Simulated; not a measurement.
# O3PbTi, r2SCAN +U: a self-consistent calculation at fixed positions

Program: an electronic-structure code (development build), plane waves with its own PAW datasets. The cell is strained, with displaced atoms. It was generated, and needn't be a real material.

## Input

Lengths are in Å, energies in eV and positions fractional. Keys for the starting density, mixing and convergence are left out.

```yaml
crystal:
  lattice:
    - [4.01372258, 0.00533358, 0.01107036]
    - [0.00533358, 3.98277198, -0.00980251]
    - [0.01172512, -0.01038229, 4.2268351]
  atoms:
    - { symbol: O, position: [0.50403269, 0.00355251, 0.61267481] }
    - { symbol: O, position: [0.00116136, 0.49108219, 0.60870674] }
    - { symbol: O, position: [0.49461381, 0.50813622, 0.13595682] }
    - { symbol: Pb, position: [0.0071413, 0.98792559, 0.99504645] }
    - { symbol: Ti, position: [0.49814103, 0.50122869, 0.5273252] }
kpoints:
  mp_grid: { grid: [5, 5, 4], shift: [0.0, 0.0, 0.0] }
magnetization:
  spin_polarized: false
scf:
  occupations: { method: tetrahedron }
  lower_state_search: "off"
hamiltonian:
  pseudopotentials: { kind: paw }
  xc: r2scan
  hubbard:
    projectors: all-electron-ortho-atomic
    sites: [{ species: Ti, l: d, u_eff: 6.08 }]
basis:
  ecutwfc: 500
```

## Result

- Free energy: -16130.6042 eV per cell, -3226.1208 eV per atom (its zero depends on the PAW datasets)
- Valence electrons: 44
- k-points at the start of the run: 51
- Spin: not polarised

Electrons near each atom are the smooth valence density's integral over a sphere (radii in Å: O 0.95, Pb 1.40, Ti 1.40). The spheres may overlap, only waves up to 11 Å⁻¹ are summed, and the values aren't ionic charges.

| Atom | Electrons |
|---|---|
| O 1 | 5.74 |
| O 2 | 5.73 |
| O 3 | 5.82 |
| Pb 4 | 11.78 |
| Ti 5 | 11.98 |

Eigenvalues of the Hubbard occupation matrices (for one spin):

- Ti 5 3d: 0.10 0.18 0.18 0.25 0.31

Long-wave Fourier components of the smooth valence density, as the integral over the cell of the density times exp(-iG·r), in electrons:

| h k l | d, Å | Re | Im |
|---|---|---|---|
| 0 0 1 | 4.227 | -3.57 | 4.54 |
| 1 0 0 | 4.014 | -4.25 | -0.60 |
| 0 1 0 | 3.983 | -4.25 | 0.63 |
| 1 0 1 | 2.919 | 10.9 | 1.93 |
| 0 1 -1 | 2.906 | 10.7 | -1.59 |
| 1 0 -1 | 2.902 | 11.1 | -2.71 |
| 0 1 1 | 2.892 | 11.5 | 3.39 |
| 1 1 0 | 2.831 | 9.35 | 0.17 |
| 1 -1 0 | 2.823 | 9.26 | -0.04 |
| 1 -1 1 | 2.356 | 8.16 | -7.29 |
| 1 1 1 | 2.353 | 8.04 | -6.40 |
| 1 1 -1 | 2.352 | 8.16 | 6.63 |
| 1 -1 -1 | 2.340 | 7.91 | 5.71 |
| 0 0 2 | 2.113 | 10.1 | -11.2 |

This state isn't known to be the ground state.
